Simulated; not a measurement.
# Ir4B4Tb2, a composed functional: a self-consistent calculation at fixed positions

Program: an electronic-structure code (development build), plane waves with its own PAW datasets. The cell is a known structure type with other elements put in, then strained and with its atoms displaced. It was generated, and needn't be a real material.

## Input

Lengths are in Å, energies in eV and positions fractional. Keys for the starting density, mixing and convergence are left out.

```yaml
crystal:
  lattice:
    - [0.052492, 4.63193, 2.970649]
    - [-0.22459, -4.576202, 2.881043]
    - [5.577772, 0.134424, -3.087919]
  atoms:
    - { symbol: Ir, position: [0.74385, 0.491626, 0.97663] }
    - { symbol: Ir, position: [0.976197, 0.7073, 0.455993] }
    - { symbol: Ir, position: [0.247613, 0.474714, 0.984704] }
    - { symbol: Ir, position: [0.005264, 0.255896, 0.518414] }
    - { symbol: B, position: [0.708938, 0.840134, 0.224895] }
    - { symbol: B, position: [0.022151, 0.437803, 0.258424] }
    - { symbol: B, position: [0.307768, 0.193559, 0.771931] }
    - { symbol: B, position: [0.953108, 0.574559, 0.739346] }
    - { symbol: Tb, position: [0.373697, 0.153339, 0.242646] }
    - { symbol: Tb, position: [0.604026, 0.874132, 0.75423] }
kpoints:
  mp_grid: { grid: [4, 4, 4], shift: [0.0, 0.0, 0.5] }
magnetization:
  spin_polarized: false
scf:
  occupations: { method: fermi_dirac, width: 0.0716 }
  lower_state_search: standard
hamiltonian:
  pseudopotentials: { kind: paw }
  xc: { exchange: r2scan, correlation: pbesol }
basis:
  ecutwfc: 500
```

## Result

- Free energy: -68407.3050 eV per cell, -6840.7305 eV per atom (its zero depends on the PAW datasets)
- Energy extrapolated to zero smearing: -68407.2309 eV per cell
- Valence electrons: 118
- k-points at the start of the run: 32
- Spin: not polarised

Electrons near each atom are the smooth valence density's integral over a sphere (radii in Å: Ir 1.40, B 1.15, Tb 1.40). The spheres may overlap, only waves up to 11 Å⁻¹ are summed, and the values aren't ionic charges.

| Atom | Electrons |
|---|---|
| Ir 1 | 16.52 |
| Ir 2 | 16.70 |
| Ir 3 | 16.51 |
| Ir 4 | 16.61 |
| B 5 | 3.10 |
| B 6 | 3.59 |
| B 7 | 3.44 |
| B 8 | 3.10 |
| Tb 9 | 16.77 |
| Tb 10 | 16.79 |

Long-wave Fourier components of the smooth valence density, as its integral over the cell times exp(-iG·r), in electrons:

| h k l | d, Å | Re | Im |
|---|---|---|---|
| 0 0 1 | 5.477 | 1.99 | 1.24 |
| 0 1 -1 | 4.603 | -5.98 | -1.58 |
| 1 -1 0 | 4.597 | 0.64 | -0.16 |
| 1 0 -1 | 4.566 | -11.0 | 2.02 |
| 1 0 0 | 4.503 | 6.89 | 0.37 |
| 0 1 0 | 4.330 | -13.4 | -4.91 |
| 1 -1 1 | 3.631 | -21.6 | -3.86 |
| 1 -1 -1 | 3.421 | 27.9 | 2.47 |
| 0 1 -2 | 3.047 | -28.2 | 4.11 |
| 1 0 -2 | 2.971 | 35.4 | -1.43 |
| 1 1 -1 | 2.921 | -4.67 | 0.35 |
| 1 0 1 | 2.920 | -33.2 | -4.18 |
| 0 1 1 | 2.816 | -26.8 | -1.93 |
| 0 0 2 | 2.739 | 7.79 | 6.70 |

This state isn't known to be the ground state.
